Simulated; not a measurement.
# Y2Ta2O8, a composed functional: a self-consistent calculation at fixed positions

Program: an electronic-structure code (development build), plane waves with its own PAW datasets. The cell matches entry 9011071 of the Crystallography Open Database, at 1.031 times its volume per atom.

## Input

Lengths are in Å, energies in eV and positions fractional. Keys for the starting density, mixing and convergence are left out.

```yaml
crystal:
  lattice:
    - [5.346574, 0.0, 0.0]
    - [0.0, 5.507214, 0.0]
    - [-0.579061, 0.0, 5.130125]
  atoms:
    - { symbol: "Y", position: [0.25, 0.7694, 0.0] }
    - { symbol: "Y", position: [0.75, 0.2306, 0.0] }
    - { symbol: Ta, position: [0.25, 0.3056, 0.5] }
    - { symbol: Ta, position: [0.75, 0.6944, 0.5] }
    - { symbol: O, position: [0.49, 0.462, 0.266] }
    - { symbol: O, position: [0.01, 0.462, 0.734] }
    - { symbol: O, position: [0.51, 0.538, 0.734] }
    - { symbol: O, position: [0.99, 0.538, 0.266] }
    - { symbol: O, position: [0.081, 0.069, 0.258] }
    - { symbol: O, position: [0.419, 0.069, 0.742] }
    - { symbol: O, position: [0.919, 0.931, 0.742] }
    - { symbol: O, position: [0.581, 0.931, 0.258] }
kpoints:
  mp_grid: { grid: [4, 3, 4], shift: [0.0, 0.0, 0.0] }
magnetization:
  spin_polarized: false
scf:
  occupations: { method: tetrahedron }
  lower_state_search: "off"
hamiltonian:
  pseudopotentials: { kind: paw }
  xc: { exchange: { slater: 0.73, pbe: 0.27 }, correlation: pbe }
basis:
  ecutwfc: 420
```

## Result

- Free energy: -31299.9386 eV per cell, -2608.3282 eV per atom (its zero depends on the PAW datasets)
- Valence electrons: 96
- k-points at the start of the run: 20
- Spin: not polarised

Electrons near each atom are the smooth valence density's integral over a sphere (radii in Å: Y 1.40, Ta 1.40, O 0.95). The spheres may overlap, only waves up to 11 Å⁻¹ are summed, and the values aren't ionic charges.

| Atom | Electrons |
|---|---|
| Y 1 | 8.94 |
| Y 2 | 8.94 |
| Ta 3 | 11.60 |
| Ta 4 | 11.60 |
| O 5 | 5.71 |
| O 6 | 5.71 |
| O 7 | 5.71 |
| O 8 | 5.71 |
| O 9 | 5.68 |
| O 10 | 5.68 |
| O 11 | 5.68 |
| O 12 | 5.68 |

Long-wave Fourier components of the smooth valence density, as its integral over the cell times exp(-iG·r), in electrons:

| h k l | d, Å | Re | Im |
|---|---|---|---|
| 0 1 0 | 5.507 | -6.16 | 0.00 |
| 0 0 1 | 5.130 | -6.60 | 0.00 |
| 1 1 0 | 3.824 | -6.48 | 0.00 |
| 1 -1 0 | 3.824 | 6.48 | 0.00 |
| 0 1 1 | 3.754 | 8.01 | 0.00 |
| 0 1 -1 | 3.754 | 8.01 | 0.00 |
| 1 1 -1 | 3.192 | 26.7 | 0.00 |
| 1 -1 -1 | 3.192 | -26.7 | 0.00 |
| 1 1 1 | 2.954 | 19.8 | 0.00 |
| 1 -1 1 | 2.954 | -19.8 | 0.00 |
| 0 2 0 | 2.754 | 7.91 | 0.00 |
| 2 0 0 | 2.656 | 4.80 | 0.00 |
| 0 0 2 | 2.565 | -12.3 | 0.00 |
| 2 0 -1 | 2.475 | 11.1 | 0.00 |

This state isn't known to be the ground state.
